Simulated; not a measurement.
# Ce2, a composed functional: a self-consistent calculation at fixed positions

Program: an electronic-structure code (development build), plane waves with its own PAW datasets. The cell is strained, with displaced atoms. It was generated, and needn't be a real material.

## Input

Lengths are in Å, energies in eV and positions fractional. Keys for the starting density, mixing and convergence are left out.

```yaml
crystal:
  lattice:
    - [1.57420002, 3.1004798, -0.00382998]
    - [1.59417796, -3.11076975, -0.01107676]
    - [0.02527496, -0.00632872, -5.27442525]
  atoms:
    - { symbol: Ce, position: [0.13330754, 0.9007793, 0.74728409], spin: 1.0 }
    - { symbol: Ce, position: [0.88415077, 0.08645725, 0.25851614], spin: 1.0 }
kpoints:
  mp_grid: { grid: [6, 6, 4], shift: [0, 0, 0] }
magnetization:
  spin_polarized: true
scf:
  occupations: { method: fermi_dirac }
hamiltonian:
  pseudopotentials: { kind: paw }
  xc: { exchange: pbesol, correlation: pbesol, exx: { coeff: 0.101 } }
basis:
  ecutwfc: 420
```

## Result

- Free energy: -12991.1382 eV per cell, -6495.5691 eV per atom (its zero depends on the PAW datasets)
- Energy extrapolated to zero smearing: -12991.0958 eV per cell
- Valence electrons: 24
- k-points at the start of the run: 76
- Spin: collinear
- Total spin moment of the cell: about 0.3 μB

Electrons near each atom are the smooth valence density's integral over a sphere (radii in Å: Ce 1.40). The spheres may overlap, only waves up to 11 Å⁻¹ are summed, and the values aren't ionic charges. The spin moments are the program's own, from other spheres that don't overlap.

| Atom | Electrons | Spin moment, μB |
|---|---|---|
| Ce 1 | 9.62 | 0.14 |
| Ce 2 | 9.62 | 0.14 |

Long-wave Fourier components of the smooth valence density, as its integral over the cell times exp(-iG·r), in electrons:

| h k l | d, Å | Re | Im |
|---|---|---|---|
| 0 0 1 | 5.274 | -0.62 | 0.01 |
| 1 -1 0 | 3.106 | 2.00 | -0.19 |
| 0 1 0 | 2.830 | 6.77 | 0.27 |
| 1 0 0 | 2.815 | 5.70 | -0.31 |
| 1 -1 -1 | 2.679 | -6.99 | 0.54 |
| 1 -1 1 | 2.673 | 6.81 | -0.77 |
| 0 0 2 | 2.637 | -6.83 | 0.25 |
| 0 1 1 | 2.503 | -3.53 | -0.08 |
| 1 0 1 | 2.491 | 4.04 | -0.29 |
| 0 1 -1 | 2.484 | 3.06 | 0.18 |
| 1 0 -1 | 2.476 | -4.32 | 0.16 |
| 1 -1 -2 | 2.013 | -0.37 | 0.02 |
| 1 -1 2 | 2.008 | -0.75 | 0.10 |
| 0 1 2 | 1.938 | -1.94 | -0.01 |

This state isn't known to be the ground state. An open f shell has many self-consistent states, and a run often ends in a higher one.
